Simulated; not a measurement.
# Cu4BaAs2, PBE +U: a self-consistent calculation at fixed positions

Program: an electronic-structure code (development build), plane waves with its own PAW datasets. The cell is strained, with displaced atoms. It was generated, and needn't be a real material.

## Input

Lengths are in Å, energies in eV and positions fractional. Keys for the starting density, mixing and convergence are left out.

```yaml
crystal:
  lattice:
    - [2.106687, 3.647425, 0.027009]
    - [-2.089222, 3.637342, -0.000453]
    - [0.047094, -2.398712, 8.047666]
  atoms:
    - { symbol: Cu, position: [0.135176, 0.105938, 0.445341], spin: 1, spin_axis: [0.38127, 0.23628, -0.89376] }
    - { symbol: Cu, position: [0.899498, 0.849291, 0.565694], spin: 1, spin_axis: [0.45285, 0.54214, -0.70783] }
    - { symbol: Cu, position: [0.442238, 0.448825, 0.34024], spin: 1, spin_axis: [0.09331, -0.62705, 0.77337] }
    - { symbol: Cu, position: [0.583101, 0.529389, 0.675532], spin: 1, spin_axis: [-0.73246, 0.46421, -0.498] }
    - { symbol: Ba, position: [0.993433, 0.997555, 0.015121] }
    - { symbol: As, position: [0.26398, 0.215461, 0.730537] }
    - { symbol: As, position: [0.753257, 0.759008, 0.265921] }
kpoints:
  mp_grid: { grid: [5, 5, 3], shift: [0.5, 0.0, 0.5] }
magnetization:
  noncollinear: true
  spin_orbit: false
scf:
  occupations: { method: fermi_dirac, width: 0.1017 }
hamiltonian:
  pseudopotentials: { kind: paw }
  xc: pbe
  hubbard:
    projectors: all-electron-ortho-atomic
    sites: [{ species: Cu, l: d, u: 4.88, j: 0.51 }]
basis:
  ecutwfc: 420
```

## Result

- Free energy: -42163.0543 eV per cell, -6023.2935 eV per atom (its zero depends on the PAW datasets)
- Energy extrapolated to zero smearing: -42163.0396 eV per cell
- Valence electrons: 116
- k-points at the start of the run: 75
- Spin: spinor wavefunctions, with every site's spin moment under 0.01 μB

Electrons near each atom are the smooth valence density's integral over a sphere (radii in Å: Cu 1.40, Ba 1.40, As 1.40). The spheres may overlap, only waves up to 11 Å⁻¹ are summed, and the values aren't ionic charges.

| Atom | Electrons |
|---|---|
| Cu 1 | 18.81 |
| Cu 2 | 18.75 |
| Cu 3 | 18.73 |
| Cu 4 | 18.76 |
| Ba 5 | 7.43 |
| As 6 | 14.30 |
| As 7 | 14.28 |

Eigenvalues of the Hubbard occupation matrices (spin and orbital together):

- Cu 1 3d: 0.97 0.97 0.99 0.99 0.99 0.99 0.99 0.99 0.99 0.99
- Cu 2 3d: 0.98 0.98 0.99 0.99 0.99 0.99 0.99 0.99 0.99 0.99
- Cu 3 3d: 0.98 0.98 0.98 0.98 0.99 0.99 0.99 0.99 0.99 0.99
- Cu 4 3d: 0.97 0.97 0.98 0.98 0.98 0.98 0.99 0.99 0.99 0.99

Long-wave Fourier components of the smooth valence density, as its integral over the cell times exp(-iG·r), in electrons:

| h k l | d, Å | Re | Im |
|---|---|---|---|
| 0 0 1 | 8.056 | -46.6 | 1.23 |
| 0 0 2 | 4.028 | -11.0 | -1.51 |
| 1 0 0 | 3.610 | -1.39 | -0.01 |
| 1 1 -1 | 3.598 | -13.9 | 0.28 |
| 0 1 0 | 3.584 | -1.18 | 1.29 |
| 1 1 0 | 3.494 | 7.00 | -0.57 |
| 0 1 -1 | 3.482 | -7.71 | -0.54 |
| 1 0 -1 | 3.474 | -5.56 | 2.26 |
| 1 0 1 | 3.141 | -0.97 | 2.63 |
| 1 1 -2 | 3.109 | 9.01 | -0.64 |
| 0 1 1 | 3.100 | 4.46 | -1.16 |
| 1 1 1 | 2.919 | 1.16 | -0.24 |
| 0 1 -2 | 2.913 | 13.0 | 2.15 |
| 1 0 -2 | 2.889 | 12.8 | 0.32 |

This state isn't known to be the ground state.
